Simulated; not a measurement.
# ZnSO6La2, revPBE: a self-consistent calculation at fixed positions

Program: an electronic-structure code (development build), plane waves with its own PAW datasets. The cell is a known structure type with other elements put in, then strained and with its atoms displaced. It was generated, and needn't be a real material.

## Input

Lengths are in Å, energies in eV and positions fractional. Keys for the starting density, mixing and convergence are left out.

```yaml
crystal:
  lattice:
    - [-0.021603, 4.128944, 4.055804]
    - [4.100411, -0.003174, 4.037375]
    - [4.08633, 4.096434, 0.010906]
  atoms:
    - { symbol: Zn, position: [0.506392, 0.486496, 0.50209] }
    - { symbol: S, position: [0.0031, 0.994964, 0.001803] }
    - { symbol: O, position: [0.729126, 0.271378, 0.27539] }
    - { symbol: O, position: [0.277155, 0.736447, 0.27153] }
    - { symbol: O, position: [0.275574, 0.727645, 0.723619] }
    - { symbol: O, position: [0.727719, 0.283154, 0.723382] }
    - { symbol: O, position: [0.268289, 0.284783, 0.724706] }
    - { symbol: O, position: [0.725718, 0.71413, 0.285971] }
    - { symbol: La, position: [0.249595, 0.241838, 0.254588] }
    - { symbol: La, position: [0.732064, 0.741383, 0.758374] }
kpoints:
  mp_grid: { grid: [4, 4, 4], shift: [0.0, 0.0, 0.5] }
magnetization:
  spin_polarized: false
scf:
  occupations: { method: fermi_dirac }
  lower_state_search: "off"
hamiltonian:
  pseudopotentials: { kind: paw }
  xc: revpbe
basis:
  ecutwfc: 420
```

## Result

- Free energy: -20153.4327 eV per cell, -2015.3433 eV per atom (its zero depends on the PAW datasets)
- Energy extrapolated to zero smearing: -20153.4142 eV per cell
- Valence electrons: 76
- k-points at the start of the run: 32
- Spin: not polarised

Electrons near each atom are the smooth valence density's integral over a sphere (radii in Å: Zn 1.40, S 1.32, O 0.95, La 1.40). The spheres may overlap, only waves up to 11 Å⁻¹ are summed, and the values aren't ionic charges.

| Atom | Electrons |
|---|---|
| Zn 1 | 13.69 |
| S 2 | 4.87 |
| O 3 | 5.61 |
| O 4 | 5.57 |
| O 5 | 5.57 |
| O 6 | 5.60 |
| O 7 | 5.62 |
| O 8 | 5.60 |
| La 9 | 7.97 |
| La 10 | 7.98 |

Long-wave Fourier components of the smooth valence density, as its integral over the cell times exp(-iG·r), in electrons:

| h k l | d, Å | Re | Im |
|---|---|---|---|
| 1 0 0 | 4.746 | -11.4 | 0.32 |
| 0 1 0 | 4.717 | -11.4 | -0.65 |
| 1 1 1 | 4.713 | -10.5 | -0.13 |
| 0 0 1 | 4.696 | -11.2 | 0.12 |
| 1 0 1 | 4.114 | 12.1 | -1.11 |
| 0 1 1 | 4.104 | 12.0 | -0.24 |
| 1 1 0 | 4.041 | 12.3 | -2.00 |
| 1 -1 0 | 2.918 | 9.82 | -1.22 |
| 2 1 1 | 2.893 | 9.78 | 1.23 |
| 1 1 2 | 2.893 | 9.87 | 0.39 |
| 1 0 -1 | 2.882 | 9.80 | -0.06 |
| 1 2 1 | 2.877 | 9.77 | 0.99 |
| 0 1 -1 | 2.873 | 10.0 | 1.96 |
| 2 0 1 | 2.487 | -3.37 | 0.64 |

This state isn't known to be the ground state.
